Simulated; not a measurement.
# B2Cu2Lu2, a composed functional: a self-consistent calculation at fixed positions

Program: an electronic-structure code (development build), plane waves with its own PAW datasets. The cell is a known structure type with other elements put in, then strained and with its atoms displaced. It was generated, and needn't be a real material.

## Input

Lengths are in Å, energies in eV and positions fractional. Keys for the starting density, mixing and convergence are left out.

```yaml
crystal:
  lattice:
    - [1.941984, 3.371134, -0.002121]
    - [-1.954726, 3.378491, 0.001799]
    - [-0.006681, -0.000317, 6.634734]
  atoms:
    - { symbol: B, position: [0.324048, 0.328751, 0.740029] }
    - { symbol: B, position: [0.66169, 0.65703, 0.249192] }
    - { symbol: Cu, position: [0.324438, 0.336391, 0.242301] }
    - { symbol: Cu, position: [0.646985, 0.675069, 0.732068] }
    - { symbol: Lu, position: [0.990076, 0.019423, 0.990611] }
    - { symbol: Lu, position: [0.987671, 0.008668, 0.500214] }
kpoints:
  mp_grid: { grid: [5, 5, 3], shift: [0.5, 0.0, 0.0] }
magnetization:
  spin_polarized: false
scf:
  occupations: { method: fermi_dirac, width: 0.0198 }
  lower_state_search: "off"
hamiltonian:
  pseudopotentials: { kind: paw }
  xc: { exchange: { b88: 0.49, rpw86: 0.51 }, correlation: pbe }
basis:
  ecutwfc: 420
```

## Result

- Free energy: -43174.0465 eV per cell, -7195.6744 eV per atom (its zero depends on the PAW datasets)
- Energy extrapolated to zero smearing: -43174.0445 eV per cell
- Valence electrons: 94
- k-points at the start of the run: 38
- Spin: not polarised

Electrons near each atom are the smooth valence density's integral over a sphere (radii in Å: B 1.15, Cu 1.40, Lu 1.40). The spheres may overlap, only waves up to 11 Å⁻¹ are summed, and the values aren't ionic charges.

| Atom | Electrons |
|---|---|
| B 1 | 2.67 |
| B 2 | 2.63 |
| Cu 3 | 18.88 |
| Cu 4 | 18.93 |
| Lu 5 | 22.95 |
| Lu 6 | 23.00 |

Long-wave Fourier components of the smooth valence density, as its integral over the cell times exp(-iG·r), in electrons:

| h k l | d, Å | Re | Im |
|---|---|---|---|
| 0 0 1 | 6.635 | -1.35 | 1.27 |
| 0 1 0 | 3.380 | 20.0 | -2.80 |
| 1 1 0 | 3.375 | 20.1 | -1.62 |
| 1 0 0 | 3.369 | 18.8 | 1.03 |
| 0 0 2 | 3.317 | 2.98 | -3.01 |
| 0 1 1 | 3.014 | -22.6 | -1.05 |
| 0 1 -1 | 3.010 | 23.1 | -5.24 |
| 1 1 -1 | 3.008 | -22.7 | -1.64 |
| 1 1 1 | 3.008 | 23.3 | 2.79 |
| 1 0 -1 | 3.006 | 22.8 | -1.09 |
| 1 0 1 | 3.002 | -21.5 | -3.14 |
| 0 1 2 | 2.370 | 43.7 | 0.94 |
| 1 0 -2 | 2.366 | 42.0 | -0.52 |
| 1 1 -2 | 2.366 | 43.4 | -3.65 |

This state isn't known to be the ground state.
